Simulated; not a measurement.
# C4O4, PBE: a self-consistent calculation at fixed positions

Program: an electronic-structure code (development build), plane waves with its own PAW datasets. The cell is strained, with displaced atoms. It was generated, and needn't be a real material.

## Input

Lengths are in Å, energies in eV and positions fractional. Keys for the starting density, mixing and convergence are left out.

```yaml
crystal:
  lattice:
    - [5.68617976, -0.09764131, 0.08012774]
    - [-0.09764131, 5.60215875, -0.02724892]
    - [0.08012774, -0.02724892, 5.61762757]
  atoms:
    - { symbol: C, position: [0.96145133, 0.96006342, 0.95985203] }
    - { symbol: C, position: [0.54224854, 0.04162854, 0.45556539] }
    - { symbol: C, position: [0.45614277, 0.54216541, 0.04672028] }
    - { symbol: C, position: [0.04077441, 0.45268141, 0.53773838] }
    - { symbol: O, position: [0.06663431, 0.06514707, 0.06955039] }
    - { symbol: O, position: [0.43267707, 0.93496393, 0.56513593] }
    - { symbol: O, position: [0.56842699, 0.43141829, 0.93080618] }
    - { symbol: O, position: [0.93080221, 0.56937401, 0.42944391] }
kpoints:
  mp_grid: { grid: [3, 3, 3], shift: [0.5, 0.5, 0.5] }
magnetization:
  spin_polarized: false
scf:
  occupations: { method: cold, width: 0.1817 }
  lower_state_search: "off"
hamiltonian:
  pseudopotentials: { kind: paw }
  xc: pbe
basis:
  ecutwfc: 420
```

## Result

- Free energy: -3265.0751 eV per cell, -408.1344 eV per atom (its zero depends on the PAW datasets)
- Energy extrapolated to zero smearing: -3265.0751 eV per cell
- Valence electrons: 40
- k-points at the start of the run: 14
- Spin: not polarised

Electrons near each atom are the smooth valence density's integral over a sphere (radii in Å: C 1.06, O 0.95). The spheres may overlap, only waves up to 11 Å⁻¹ are summed, and the values aren't ionic charges.

| Atom | Electrons |
|---|---|
| C 1 | 5.31 |
| C 2 | 5.28 |
| C 3 | 4.91 |
| C 4 | 4.82 |
| O 5 | 6.19 |
| O 6 | 6.18 |
| O 7 | 6.05 |
| O 8 | 6.02 |

Long-wave Fourier components of the smooth valence density, as its integral over the cell times exp(-iG·r), in electrons:

| h k l | d, Å | Re | Im |
|---|---|---|---|
| 1 0 0 | 5.682 | 0.04 | 0.07 |
| 0 0 1 | 5.616 | -0.07 | -0.45 |
| 0 1 0 | 5.599 | 0.19 | -0.11 |
| 1 -1 0 | 4.059 | 0.06 | -4.68 |
| 1 0 1 | 4.051 | 0.11 | -4.64 |
| 0 1 -1 | 3.983 | -0.20 | -4.37 |
| 0 1 1 | 3.947 | 0.13 | -4.34 |
| 1 0 -1 | 3.939 | 0.20 | 4.49 |
| 1 1 0 | 3.921 | 0.08 | -4.47 |
| 1 -1 1 | 3.332 | 22.4 | -0.92 |
| 1 -1 -1 | 3.249 | 21.9 | 0.83 |
| 1 1 1 | 3.235 | 22.2 | 1.18 |
| 1 1 -1 | 3.196 | 22.0 | -0.94 |
| 2 0 0 | 2.841 | 17.9 | 0.04 |

This state isn't known to be the ground state.
